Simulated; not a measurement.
# Bi4Se12, r2SCAN: a self-consistent calculation at fixed positions

Program: an electronic-structure code (development build), plane waves with its own PAW datasets. The cell is a known structure type with other elements put in, at an estimated volume. It was generated, and needn't be a real material.

## Input

Lengths are in Å, energies in eV and positions fractional. Keys for the starting density, mixing and convergence are left out.

```yaml
crystal:
  lattice:
    - [6.955389, 0.0, 0.0]
    - [0.0, 6.955389, 0.0]
    - [0.0, 0.0, 6.955389]
  atoms:
    - { symbol: Bi, position: [0.737, 0.737, 0.737] }
    - { symbol: Bi, position: [0.737, 0.263, 0.263] }
    - { symbol: Bi, position: [0.263, 0.263, 0.737] }
    - { symbol: Bi, position: [0.263, 0.737, 0.263] }
    - { symbol: Se, position: [0.25, 0.25, 0.25] }
    - { symbol: Se, position: [0.25, 0.75, 0.75] }
    - { symbol: Se, position: [0.75, 0.75, 0.25] }
    - { symbol: Se, position: [0.75, 0.25, 0.75] }
    - { symbol: Se, position: [0.0, 0.0, 0.0] }
    - { symbol: Se, position: [0.5, 0.5, 0.5] }
    - { symbol: Se, position: [0.0, 0.5, 0.5] }
    - { symbol: Se, position: [0.5, 0.0, 0.5] }
    - { symbol: Se, position: [0.5, 0.5, 0.0] }
    - { symbol: Se, position: [0.5, 0.0, 0.0] }
    - { symbol: Se, position: [0.0, 0.5, 0.0] }
    - { symbol: Se, position: [0.0, 0.0, 0.5] }
kpoints:
  mp_grid: { grid: [3, 3, 3], shift: [0.5, 0.5, 0.5] }
magnetization:
  spin_polarized: false
scf:
  occupations: { method: cold, width: 0.0777 }
  lower_state_search: "off"
hamiltonian:
  pseudopotentials: { kind: paw }
  xc: r2scan
basis:
  ecutwfc: 500
```

## Result

- Free energy: -115375.1661 eV per cell, -7210.9479 eV per atom (its zero depends on the PAW datasets)
- Energy extrapolated to zero smearing: -115375.1670 eV per cell
- Valence electrons: 252
- k-points at the start of the run: 4
- Spin: not polarised

Electrons near each atom are the smooth valence density's integral over a sphere (radii in Å: Bi 1.40, Se 1.40). The spheres may overlap, only waves up to 11 Å⁻¹ are summed, and the values aren't ionic charges.

| Atom | Electrons |
|---|---|
| Bi 1 | 12.64 |
| Bi 2 | 12.64 |
| Bi 3 | 12.64 |
| Bi 4 | 12.64 |
| Se 5 | 14.77 |
| Se 6 | 14.77 |
| Se 7 | 14.77 |
| Se 8 | 14.77 |
| Se 9 | 14.83 |
| Se 10 | 15.05 |
| Se 11 | 14.96 |
| Se 12 | 14.96 |
| Se 13 | 14.96 |
| Se 14 | 14.89 |
| Se 15 | 14.89 |
| Se 16 | 14.89 |

Long-wave Fourier components of the smooth valence density, as its integral over the cell times exp(-iG·r), in electrons:

| h k l | d, Å | Re | Im |
|---|---|---|---|
| 0 0 1 | 6.955 | -4.21 | 0.00 |
| 0 1 0 | 6.955 | -4.21 | 0.00 |
| 1 0 0 | 6.955 | -4.21 | 0.00 |
| 0 1 1 | 4.918 | 0.29 | 0.00 |
| 0 1 -1 | 4.918 | 0.29 | 0.00 |
| 1 0 1 | 4.918 | 0.29 | 0.00 |
| 1 0 -1 | 4.918 | 0.29 | 0.00 |
| 1 1 0 | 4.918 | 0.29 | 0.00 |
| 1 -1 0 | 4.918 | 0.29 | 0.00 |
| 1 1 1 | 4.016 | -0.02 | 10.7 |
| 1 1 -1 | 4.016 | -0.02 | -10.7 |
| 1 -1 1 | 4.016 | -0.02 | -10.7 |
| 1 -1 -1 | 4.016 | -0.02 | 10.7 |
| 0 0 2 | 3.478 | 12.0 | 0.00 |

This state isn't known to be the ground state.
